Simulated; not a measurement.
# O8H4P2Cs2, PBE: a self-consistent calculation at fixed positions

Program: an electronic-structure code (development build), plane waves with its own PAW datasets. The cell is disordered. It was generated, and needn't be a real material.

## Input

Lengths are in Å, energies in eV and positions fractional. Keys for the starting density, mixing and convergence are left out.

```yaml
crystal:
  lattice:
    - [6.552019, 0.286546, -0.278107]
    - [1.04617, 5.152466, -1.020867]
    - [0.903927, 3.616574, 6.395522]
  atoms:
    - { symbol: O, position: [0.734626, 0.543076, 0.047001] }
    - { symbol: O, position: [0.130955, 0.820373, 0.633351] }
    - { symbol: H, position: [0.576741, 0.344702, 0.977136] }
    - { symbol: H, position: [0.426024, 0.573456, 0.882394] }
    - { symbol: P, position: [0.970372, 0.84162, 0.028045] }
    - { symbol: P, position: [0.57013, 0.95969, 0.883515] }
    - { symbol: O, position: [0.173758, 0.587852, 0.879606] }
    - { symbol: O, position: [0.871064, 0.533929, 0.252435] }
    - { symbol: H, position: [0.510848, 0.874028, 0.650019] }
    - { symbol: H, position: [0.524756, 0.704243, 0.128865] }
    - { symbol: O, position: [0.305496, 0.732127, 0.032737] }
    - { symbol: O, position: [0.089113, 0.676764, 0.312129] }
    - { symbol: O, position: [0.290027, 0.933346, 0.772248] }
    - { symbol: O, position: [0.845168, 0.030994, 0.424374] }
    - { symbol: Cs, position: [0.29889, 0.137755, 0.256407] }
    - { symbol: Cs, position: [0.862108, 0.416162, 0.675273] }
kpoints:
  mp_grid: { grid: [3, 4, 3], shift: [0.0, 0.5, 0.0] }
magnetization:
  spin_polarized: false
scf:
  occupations: { method: fermi_dirac }
  lower_state_search: "off"
hamiltonian:
  pseudopotentials: { kind: paw }
  xc: pbe
basis:
  ecutwfc: 420
```

## Result

- Free energy: -17424.8413 eV per cell, -1089.0526 eV per atom (its zero depends on the PAW datasets)
- Energy extrapolated to zero smearing: -17424.6795 eV per cell
- Valence electrons: 80
- k-points at the start of the run: 18
- Spin: not polarised

Electrons near each atom are the smooth valence density's integral over a sphere (radii in Å: O 0.95, H 0.66, P 1.39, Cs 1.40). The spheres may overlap, only waves up to 11 Å⁻¹ are summed, and the values aren't ionic charges.

| Atom | Electrons |
|---|---|
| O 1 | 5.38 |
| O 2 | 5.25 |
| H 3 | 0.52 |
| H 4 | 0.47 |
| P 5 | 4.08 |
| P 6 | 4.12 |
| O 7 | 5.38 |
| O 8 | 5.33 |
| H 9 | 0.46 |
| H 10 | 0.48 |
| O 11 | 5.44 |
| O 12 | 5.32 |
| O 13 | 5.38 |
| O 14 | 5.21 |
| Cs 15 | 6.72 |
| Cs 16 | 6.72 |

Long-wave Fourier components of the smooth valence density, as its integral over the cell times exp(-iG·r), in electrons:

| h k l | d, Å | Re | Im |
|---|---|---|---|
| 0 0 1 | 6.987 | 9.65 | -0.67 |
| 1 0 0 | 6.362 | 13.8 | -7.07 |
| 0 1 0 | 4.929 | -2.59 | 18.4 |
| 0 1 1 | 4.801 | -11.7 | 12.7 |
| 1 0 1 | 4.772 | -4.58 | -8.07 |
| 1 0 -1 | 4.639 | -14.9 | -0.43 |
| 1 1 0 | 4.402 | 3.70 | -3.38 |
| 1 1 1 | 4.362 | 3.41 | 4.11 |
| 0 1 -1 | 3.538 | -6.80 | 2.52 |
| 1 -1 0 | 3.533 | -17.5 | -13.9 |
| 0 0 2 | 3.494 | -5.34 | 2.48 |
| 1 -1 -1 | 3.458 | 1.26 | 7.13 |
| 0 1 2 | 3.399 | 1.35 | 7.13 |
| 1 1 -1 | 3.304 | -4.60 | -11.1 |

This state isn't known to be the ground state.
